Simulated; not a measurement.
# C4B4Tb2, PBE +U: a self-consistent calculation at fixed positions

Program: an electronic-structure code (development build), plane waves with its own PAW datasets. The cell matches entry 1526163 of the Crystallography Open Database, at 0.978 times its volume per atom.

## Input

Lengths are in Å, energies in eV and positions fractional. Keys for the starting density, mixing and convergence are left out.

```yaml
crystal:
  lattice:
    - [5.31553853, 0.0, 0.0]
    - [0.0, 5.31553853, 0.0]
    - [0.0, 0.0, 3.56235382]
  atoms:
    - { symbol: C, position: [0.1626, 0.6626, 0.5] }
    - { symbol: C, position: [0.3374, 0.1626, 0.5] }
    - { symbol: C, position: [0.8374, 0.3374, 0.5] }
    - { symbol: C, position: [0.6626, 0.8374, 0.5] }
    - { symbol: B, position: [0.3622, 0.8622, 0.5] }
    - { symbol: B, position: [0.1378, 0.3622, 0.5] }
    - { symbol: B, position: [0.6378, 0.1378, 0.5] }
    - { symbol: B, position: [0.8622, 0.6378, 0.5] }
    - { symbol: Tb, position: [0.0, 0.0, 0.0], spin: 6.0 }
    - { symbol: Tb, position: [0.5, 0.5, 0.0], spin: -6.0 }
kpoints:
  mp_grid: { grid: [4, 4, 5], shift: [0.0, 0.0, 0.5] }
magnetization:
  spin_polarized: true
scf:
  occupations: { method: fermi_dirac, width: 0.0185 }
hamiltonian:
  pseudopotentials: { kind: paw }
  xc: pbe
  hubbard:
    projectors: all-electron-ortho-atomic
    sites: [{ species: Tb, l: f, u_eff: 6.94 }]
basis:
  ecutwfc: 420
```

## Result

- Free energy: -21518.3008 eV per cell, -2151.8301 eV per atom (its zero depends on the PAW datasets)
- Energy extrapolated to zero smearing: -21518.2999 eV per cell
- Valence electrons: 66
- k-points at the start of the run: 42 (the crystal's symmetry wasn't imposed)
- Spin: collinear
- Total spin moment of the cell: about 0.0 μB

Electrons near each atom are the smooth valence density's integral over a sphere (radii in Å: C 1.06, B 1.15, Tb 1.40). The spheres may overlap, only waves up to 11 Å⁻¹ are summed, and the values aren't ionic charges. The spin moments are the program's own, from other spheres that don't overlap.

| Atom | Electrons | Spin moment, μB |
|---|---|---|
| C 1 | 4.36 | 0.00 |
| C 2 | 4.36 | 0.00 |
| C 3 | 4.36 | 0.00 |
| C 4 | 4.36 | 0.00 |
| B 5 | 3.89 | 0.00 |
| B 6 | 3.89 | 0.00 |
| B 7 | 3.89 | 0.00 |
| B 8 | 3.89 | 0.00 |
| Tb 9 | 16.85 | 6.01 |
| Tb 10 | 16.85 | -6.01 |

Long-wave Fourier components of the smooth valence density, as its integral over the cell times exp(-iG·r), in electrons:

| h k l | d, Å | Re | Im |
|---|---|---|---|
| 1 1 0 | 3.759 | 20.5 | 0.00 |
| 1 -1 0 | 3.759 | 20.5 | 0.00 |
| 0 0 1 | 3.562 | 7.84 | 0.00 |
| 0 2 0 | 2.658 | 15.9 | 0.00 |
| 2 0 0 | 2.658 | 15.9 | 0.00 |
| 1 1 1 | 2.586 | 24.2 | 0.00 |
| 1 1 -1 | 2.586 | 24.2 | 0.00 |
| 1 -1 1 | 2.586 | 24.2 | 0.00 |
| 1 -1 -1 | 2.586 | 24.2 | 0.00 |
| 1 2 0 | 2.377 | -2.78 | 0.00 |
| 1 -2 0 | 2.377 | 2.79 | 0.00 |
| 2 1 0 | 2.377 | 2.78 | 0.00 |
| 2 -1 0 | 2.377 | -2.79 | 0.00 |
| 0 2 1 | 2.130 | 19.7 | 0.00 |

This state isn't known to be the ground state. An open f shell has many self-consistent states, and a run often ends in a higher one.
